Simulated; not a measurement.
# Mn2Fe4Si2, PBEsol: a self-consistent calculation at fixed positions

Program: an electronic-structure code (development build), plane waves with its own PAW datasets. The cell is disordered. It was generated, and needn't be a real material.

## Input

Lengths are in Å, energies in eV and positions fractional. Keys for the starting density, mixing and convergence are left out.

```yaml
crystal:
  lattice:
    - [4.445431, -0.488034, -0.197063]
    - [-0.421101, 4.416043, 0.778314]
    - [0.289501, -1.001862, 4.36048]
  atoms:
    - { symbol: Mn, position: [0.694752, 0.330473, 0.890398] }
    - { symbol: Mn, position: [0.122794, 0.292766, 0.637046] }
    - { symbol: Fe, position: [0.539586, 0.584809, 0.316008] }
    - { symbol: Fe, position: [0.11432, 0.758242, 0.47301] }
    - { symbol: Fe, position: [0.846679, 0.027524, 0.228318] }
    - { symbol: Fe, position: [0.705153, 0.821506, 0.772039] }
    - { symbol: Si, position: [0.265739, 0.206807, 0.082309] }
    - { symbol: Si, position: [0.493952, 0.132797, 0.467245] }
kpoints:
  mp_grid: { grid: [4, 4, 4], shift: [0.0, 0.5, 0.5] }
magnetization:
  spin_polarized: false
scf:
  occupations: { method: fermi_dirac }
  lower_state_search: "off"
hamiltonian:
  pseudopotentials: { kind: paw }
  xc: pbesol
basis:
  ecutwfc: 420
```

## Result

- Free energy: -26769.4292 eV per cell, -3346.1787 eV per atom (its zero depends on the PAW datasets)
- Energy extrapolated to zero smearing: -26769.2254 eV per cell
- Valence electrons: 102
- k-points at the start of the run: 32
- Spin: not polarised

Electrons near each atom are the smooth valence density's integral over a sphere (radii in Å: Mn 1.40, Fe 1.40, Si 1.40). The spheres may overlap, only waves up to 11 Å⁻¹ are summed, and the values aren't ionic charges.

| Atom | Electrons |
|---|---|
| Mn 1 | 15.68 |
| Mn 2 | 15.63 |
| Fe 3 | 16.77 |
| Fe 4 | 16.44 |
| Fe 5 | 17.13 |
| Fe 6 | 16.32 |
| Si 7 | 5.00 |
| Si 8 | 5.47 |

Long-wave Fourier components of the smooth valence density, as the integral over the cell of the density times exp(-iG·r), in electrons:

| h k l | d, Å | Re | Im |
|---|---|---|---|
| 0 0 1 | 4.473 | -13.9 | 1.12 |
| 0 1 0 | 4.401 | 1.03 | 3.37 |
| 1 0 0 | 4.377 | 3.24 | 19.2 |
| 1 -1 0 | 3.481 | 17.2 | 12.8 |
| 0 1 -1 | 3.216 | -5.02 | -10.5 |
| 1 0 1 | 3.184 | -12.0 | 24.0 |
| 1 0 -1 | 3.076 | -8.69 | 17.9 |
| 0 1 1 | 3.063 | 10.9 | -16.2 |
| 1 -1 1 | 2.840 | -0.82 | -7.37 |
| 1 1 0 | 2.827 | 12.2 | 3.85 |
| 1 -1 -1 | 2.663 | -4.68 | 4.22 |
| 1 1 -1 | 2.399 | -2.68 | 22.6 |
| 1 1 1 | 2.380 | 6.22 | -25.3 |
| 0 0 2 | 2.237 | -14.6 | 9.80 |

This state isn't known to be the ground state. Spin polarisation was switched off, and a magnetic state may lie much lower.
